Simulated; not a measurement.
# SmPd2Ga2, PBE: a self-consistent calculation at fixed positions

Program: an electronic-structure code (development build), plane waves with its own PAW datasets. The cell is strained, with displaced atoms. It was generated, and needn't be a real material.

## Input

Lengths are in Å, energies in eV and positions fractional. Keys for the starting density, mixing and convergence are left out.

```yaml
crystal:
  lattice:
    - [-0.03474, 4.241535, 0.05637]
    - [4.153939, -0.03474, -0.009754]
    - [2.071643, 2.033794, -5.216822]
  atoms:
    - { symbol: Sm, position: [0.997074, 0.997268, 0.014649] }
    - { symbol: Pd, position: [0.772485, 0.290658, 0.495091] }
    - { symbol: Pd, position: [0.221685, 0.761798, 0.514858] }
    - { symbol: Ga, position: [0.403792, 0.426028, 0.222738] }
    - { symbol: Ga, position: [0.608257, 0.605424, 0.772027] }
kpoints:
  mp_grid: { grid: [5, 5, 4], shift: [0.5, 0.5, 0.0] }
magnetization:
  spin_polarized: false
scf:
  occupations: { method: fermi_dirac }
  lower_state_search: "off"
hamiltonian:
  pseudopotentials: { kind: paw }
  xc: pbe
basis:
  ecutwfc: 420
```

## Result

- Free energy: -29755.2508 eV per cell, -5951.0502 eV per atom (its zero depends on the PAW datasets)
- Energy extrapolated to zero smearing: -29754.8123 eV per cell
- Valence electrons: 78
- k-points at the start of the run: 51
- Spin: not polarised

Electrons near each atom are the smooth valence density's integral over a sphere (radii in Å: Sm 1.40, Pd 1.40, Ga 1.40). The spheres may overlap, only waves up to 11 Å⁻¹ are summed, and the values aren't ionic charges.

| Atom | Electrons |
|---|---|
| Sm 1 | 13.68 |
| Pd 2 | 17.42 |
| Pd 3 | 17.41 |
| Ga 4 | 12.36 |
| Ga 5 | 12.43 |

Long-wave Fourier components of the smooth valence density, as its integral over the cell times exp(-iG·r), in electrons:

| h k l | d, Å | Re | Im |
|---|---|---|---|
| 0 0 1 | 5.239 | -14.8 | -0.14 |
| 1 0 0 | 3.967 | -1.32 | 0.91 |
| 1 0 1 | 3.895 | -6.72 | -0.43 |
| 0 1 1 | 3.867 | -2.05 | 0.17 |
| 0 1 0 | 3.856 | -9.09 | 2.31 |
| 1 -1 0 | 2.992 | 3.84 | -3.12 |
| 1 1 1 | 2.943 | 3.71 | 1.40 |
| 1 0 -1 | 2.732 | 11.1 | 0.20 |
| 0 1 2 | 2.679 | 19.1 | -2.14 |
| 0 1 -1 | 2.667 | 17.4 | -0.35 |
| 1 0 2 | 2.661 | 18.0 | -1.34 |
| 1 -1 -1 | 2.623 | 28.7 | 5.12 |
| 0 0 2 | 2.619 | 11.8 | -3.19 |
| 1 1 0 | 2.583 | 32.7 | -3.43 |

This state isn't known to be the ground state.
